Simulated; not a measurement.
# FeO3Ba, PBE0: a self-consistent calculation at fixed positions

Program: an electronic-structure code (development build), plane waves with its own PAW datasets. The cell is strained, with displaced atoms. It was generated, and needn't be a real material.

## Input

Lengths are in Å, energies in eV and positions fractional. Keys for the starting density, mixing and convergence are left out.

```yaml
crystal:
  lattice:
    - [4.119856, 0.038814, 0.100226]
    - [0.038814, 4.086727, 0.036447]
    - [0.100226, 0.036447, 4.060351]
  atoms:
    - { symbol: Fe, position: [0.522654, 0.54443, 0.52536], spin: 4.0 }
    - { symbol: O, position: [0.485822, 0.460076, 0.021311] }
    - { symbol: O, position: [0.025513, 0.497277, 0.500122] }
    - { symbol: O, position: [0.499054, 0.971329, 0.522074] }
    - { symbol: Ba, position: [0.986567, 0.984701, 0.994039] }
kpoints:
  mp_grid: { grid: [3, 3, 3], shift: [0, 0, 0] }
magnetization:
  spin_polarized: true
scf:
  occupations: { method: fermi_dirac }
  lower_state_search: full
hamiltonian:
  pseudopotentials: { kind: paw }
  xc: pbe0
basis:
  ecutwfc: 420
```

## Result

The hybrid ran on the mesh above. Its free energy and density were then corrected to a 5×5×5 mesh, by adding the change that a PBE run showed between the two meshes.

- Free energy: -12135.9981 eV per cell, -2427.1996 eV per atom (its zero depends on the PAW datasets)
- Valence electrons: 44
- Spin: collinear
- Total spin moment of the cell: about 4.0 μB

Electrons near each atom are the smooth valence density's integral over a sphere (radii in Å: Fe 1.40, O 0.95, Ba 1.40). The spheres may overlap, only waves up to 11 Å⁻¹ are summed, and the values aren't ionic charges. The spin moments are the program's own, from other spheres that don't overlap.

| Atom | Electrons | Spin moment, μB |
|---|---|---|
| Fe 1 | 15.89 | 3.40 |
| O 2 | 5.61 | -0.01 |
| O 3 | 5.61 | -0.04 |
| O 4 | 5.68 | 0.12 |
| Ba 5 | 7.38 | 0.00 |

Long-wave Fourier components of the smooth valence density, as its integral over the cell times exp(-iG·r), in electrons:

| h k l | d, Å | Re | Im |
|---|---|---|---|
| 1 0 0 | 4.116 | -12.5 | 0.93 |
| 0 1 0 | 4.086 | -12.1 | 3.62 |
| 0 0 1 | 4.056 | -12.4 | 2.25 |
| 1 0 1 | 2.962 | 9.33 | -2.54 |
| 1 1 0 | 2.926 | 8.59 | -2.65 |
| 0 1 1 | 2.904 | 8.63 | -4.89 |
| 1 -1 0 | 2.873 | 9.54 | 2.32 |
| 0 1 -1 | 2.854 | 9.97 | -4.09 |
| 1 0 -1 | 2.821 | 9.48 | 0.68 |
| 1 1 1 | 2.428 | 5.20 | 6.27 |
| 1 -1 1 | 2.369 | 3.08 | -2.65 |
| 1 1 -1 | 2.322 | 2.95 | 5.05 |
| 1 -1 -1 | 2.321 | 3.61 | -3.75 |
| 2 0 0 | 2.058 | 18.4 | -2.64 |

This state isn't known to be the ground state. A hybrid can settle in a wrong state on a partly filled d or f shell, so these values are doubtful.
